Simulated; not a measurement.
# PbPt, BLYP: a self-consistent calculation at fixed positions

Program: an electronic-structure code (development build), plane waves with its own PAW datasets. The cell is a known structure type with other elements put in, at an estimated volume. It was generated, and needn't be a real material.

## Input

Lengths are in Å, energies in eV and positions fractional. Keys for the starting density, mixing and convergence are left out.

```yaml
crystal:
  lattice:
    - [3.182556, 0.0, 0.0]
    - [0.0, 3.182556, 0.0]
    - [0.0, 0.0, 3.816839]
  atoms:
    - { symbol: Pb, position: [0.0, 0.0, 0.0] }
    - { symbol: Pt, position: [0.5, 0.5, 0.5] }
kpoints:
  mp_grid: { grid: [6, 6, 5], shift: [0.0, 0.0, 0.0] }
magnetization:
  spin_polarized: false
scf:
  occupations: { method: fermi_dirac }
  lower_state_search: "off"
hamiltonian:
  pseudopotentials: { kind: paw }
  xc: blyp
basis:
  ecutwfc: 420
```

## Result

- Free energy: -24483.1948 eV per cell, -12241.5974 eV per atom (its zero depends on the PAW datasets)
- Energy extrapolated to zero smearing: -24483.1804 eV per cell
- Valence electrons: 32
- k-points at the start of the run: 30
- Spin: not polarised

Electrons near each atom are the smooth valence density's integral over a sphere (radii in Å: Pb 1.40, Pt 1.40). The spheres may overlap, only waves up to 11 Å⁻¹ are summed, and the values aren't ionic charges.

| Atom | Electrons |
|---|---|
| Pb 1 | 12.17 |
| Pt 2 | 17.00 |

Long-wave Fourier components of the smooth valence density, as its integral over the cell times exp(-iG·r), in electrons:

| h k l | d, Å | Re | Im |
|---|---|---|---|
| 0 0 1 | 3.817 | -3.90 | 0.00 |
| 0 1 0 | 3.183 | -3.56 | 0.00 |
| 1 0 0 | 3.183 | -3.56 | 0.00 |
| 0 1 1 | 2.444 | 14.5 | 0.00 |
| 0 1 -1 | 2.444 | 14.5 | 0.00 |
| 1 0 1 | 2.444 | 14.5 | 0.00 |
| 1 0 -1 | 2.444 | 14.5 | 0.00 |
| 1 1 0 | 2.250 | 12.9 | 0.00 |
| 1 -1 0 | 2.250 | 12.9 | 0.00 |
| 1 1 1 | 1.938 | -2.00 | 0.00 |
| 1 1 -1 | 1.938 | -2.00 | 0.00 |
| 1 -1 1 | 1.938 | -2.00 | 0.00 |
| 1 -1 -1 | 1.938 | -2.00 | 0.00 |
| 0 0 2 | 1.908 | 9.72 | 0.00 |

This state isn't known to be the ground state.
